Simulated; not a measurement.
# Mn2CeGe2, PBE: a self-consistent calculation at fixed positions

Program: an electronic-structure code (development build), plane waves with its own PAW datasets. The cell is a known structure type with other elements put in, then strained and with its atoms displaced. It was generated, and needn't be a real material.

## Input

Lengths are in Å, energies in eV and positions fractional. Keys for the starting density, mixing and convergence are left out.

```yaml
crystal:
  lattice:
    - [0.009648, 4.216381, 0.017614]
    - [4.208794, 0.009648, -0.012823]
    - [2.126055, 2.089891, -5.569328]
  atoms:
    - { symbol: Mn, position: [0.748725, 0.218632, 0.514353] }
    - { symbol: Mn, position: [0.275454, 0.739043, 0.473741] }
    - { symbol: Ce, position: [0.050959, 0.01046, 0.020342] }
    - { symbol: Ge, position: [0.390372, 0.364778, 0.239039] }
    - { symbol: Ge, position: [0.622885, 0.599046, 0.779342] }
kpoints:
  mp_grid: { grid: [5, 5, 3], shift: [0.5, 0.5, 0.5] }
magnetization:
  spin_polarized: false
scf:
  occupations: { method: fermi_dirac }
  lower_state_search: "off"
hamiltonian:
  pseudopotentials: { kind: paw }
  xc: pbe
basis:
  ecutwfc: 420
```

## Result

- Free energy: -22963.5663 eV per cell, -4592.7133 eV per atom (its zero depends on the PAW datasets)
- Energy extrapolated to zero smearing: -22963.3303 eV per cell
- Valence electrons: 70
- k-points at the start of the run: 38
- Spin: not polarised

Electrons near each atom are the smooth valence density's integral over a sphere (radii in Å: Mn 1.40, Ce 1.40, Ge 1.40). The spheres may overlap, only waves up to 11 Å⁻¹ are summed, and the values aren't ionic charges.

| Atom | Electrons |
|---|---|
| Mn 1 | 14.33 |
| Mn 2 | 14.37 |
| Ce 3 | 9.28 |
| Ge 4 | 13.23 |
| Ge 5 | 13.10 |

Long-wave Fourier components of the smooth valence density, as its integral over the cell times exp(-iG·r), in electrons:

| h k l | d, Å | Re | Im |
|---|---|---|---|
| 0 0 1 | 5.572 | -14.7 | -2.31 |
| 1 0 0 | 3.954 | -12.2 | -1.30 |
| 0 1 1 | 3.945 | -8.76 | -1.99 |
| 1 0 1 | 3.933 | -11.8 | -1.21 |
| 0 1 0 | 3.929 | -8.13 | -2.10 |
| 1 1 1 | 2.986 | 2.54 | -3.92 |
| 1 -1 0 | 2.972 | 3.11 | 0.18 |
| 1 0 -1 | 2.799 | 18.6 | -1.08 |
| 0 1 2 | 2.793 | 10.2 | -2.09 |
| 0 0 2 | 2.786 | 4.93 | 2.52 |
| 0 1 -1 | 2.776 | 10.5 | 1.68 |
| 1 0 2 | 2.776 | 16.7 | -3.75 |
| 1 1 0 | 2.633 | 23.8 | -0.10 |
| 1 -1 -1 | 2.633 | 24.0 | -5.26 |

This state isn't known to be the ground state.
